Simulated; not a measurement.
# I4NiSi2S7, r2SCAN: a self-consistent calculation at fixed positions

Program: an electronic-structure code (development build), plane waves with its own PAW datasets. The cell is a known structure type with other elements put in, at an estimated volume. It was generated, and needn't be a real material.

## Input

Lengths are in Å, energies in eV and positions fractional. Keys for the starting density, mixing and convergence are left out.

```yaml
crystal:
  lattice:
    - [0.0, 6.1086, 0.0]
    - [6.640358, -3.0543, 0.0]
    - [1.423225, 0.0, -9.279163]
  atoms:
    - { symbol: I, position: [0.716, 0.42, 0.8605] }
    - { symbol: I, position: [0.296, 0.58, 0.1395] }
    - { symbol: Ni, position: [0.0, 0.0, 0.0] }
    - { symbol: I, position: [0.1599, 0.2818, 0.564] }
    - { symbol: I, position: [0.8781, 0.7182, 0.436] }
    - { symbol: Si, position: [0.4205, 0.851, 0.7157] }
    - { symbol: Si, position: [0.5695, 0.149, 0.2843] }
    - { symbol: S, position: [0.0621, 0.5722, 0.6503] }
    - { symbol: S, position: [0.4899, 0.4278, 0.3497] }
    - { symbol: S, position: [0.3257, 0.1254, 0.7826] }
    - { symbol: S, position: [0.2003, 0.8746, 0.2174] }
    - { symbol: S, position: [0.605, 0.724, 0.9107] }
    - { symbol: S, position: [0.881, 0.276, 0.0893] }
    - { symbol: S, position: [0.721, 0.0, 0.5] }
kpoints:
  mp_grid: { grid: [3, 3, 2], shift: [0.0, 0.5, 0.5] }
magnetization:
  spin_polarized: false
scf:
  occupations: { method: fermi_dirac, width: 0.122 }
  lower_state_search: "off"
hamiltonian:
  pseudopotentials: { kind: paw }
  xc: r2scan
basis:
  ecutwfc: 500
```

## Result

- Free energy: -43563.1992 eV per cell, -3111.6571 eV per atom (its zero depends on the PAW datasets)
- Energy extrapolated to zero smearing: -43562.8562 eV per cell
- Valence electrons: 136
- k-points at the start of the run: 6
- Spin: not polarised

Electrons near each atom are the smooth valence density's integral over a sphere (radii in Å: I 1.40, Ni 1.38, Si 1.40, S 1.32). The spheres may overlap, only waves up to 11 Å⁻¹ are summed, and the values aren't ionic charges.

| Atom | Electrons |
|---|---|
| I 1 | 15.05 |
| I 2 | 15.05 |
| Ni 3 | 16.99 |
| I 4 | 15.05 |
| I 5 | 15.05 |
| Si 6 | 2.97 |
| Si 7 | 2.97 |
| S 8 | 5.25 |
| S 9 | 5.25 |
| S 10 | 5.20 |
| S 11 | 5.20 |
| S 12 | 5.21 |
| S 13 | 5.21 |
| S 14 | 5.20 |

Long-wave Fourier components of the smooth valence density, as its integral over the cell times exp(-iG·r), in electrons:

| h k l | d, Å | Re | Im |
|---|---|---|---|
| 0 0 1 | 9.279 | 6.64 | 0.00 |
| 0 1 0 | 6.564 | -10.3 | 0.00 |
| 0 1 1 | 5.788 | 20.9 | 0.00 |
| 1 0 0 | 5.538 | 20.3 | -2.03 |
| 1 -1 0 | 5.538 | 20.3 | -2.03 |
| 0 1 -1 | 5.012 | -9.78 | 0.00 |
| 1 0 1 | 4.896 | -11.5 | 1.87 |
| 1 -1 -1 | 4.896 | -11.5 | 1.87 |
| 0 0 2 | 4.640 | 22.9 | 0.00 |
| 1 0 -1 | 4.627 | 6.57 | 2.20 |
| 1 -1 1 | 4.627 | 6.57 | 2.20 |
| 0 1 2 | 4.092 | 8.25 | 0.00 |
| 1 0 2 | 3.674 | -8.38 | 0.77 |
| 1 -1 -2 | 3.674 | -8.38 | 0.77 |

This state isn't known to be the ground state.
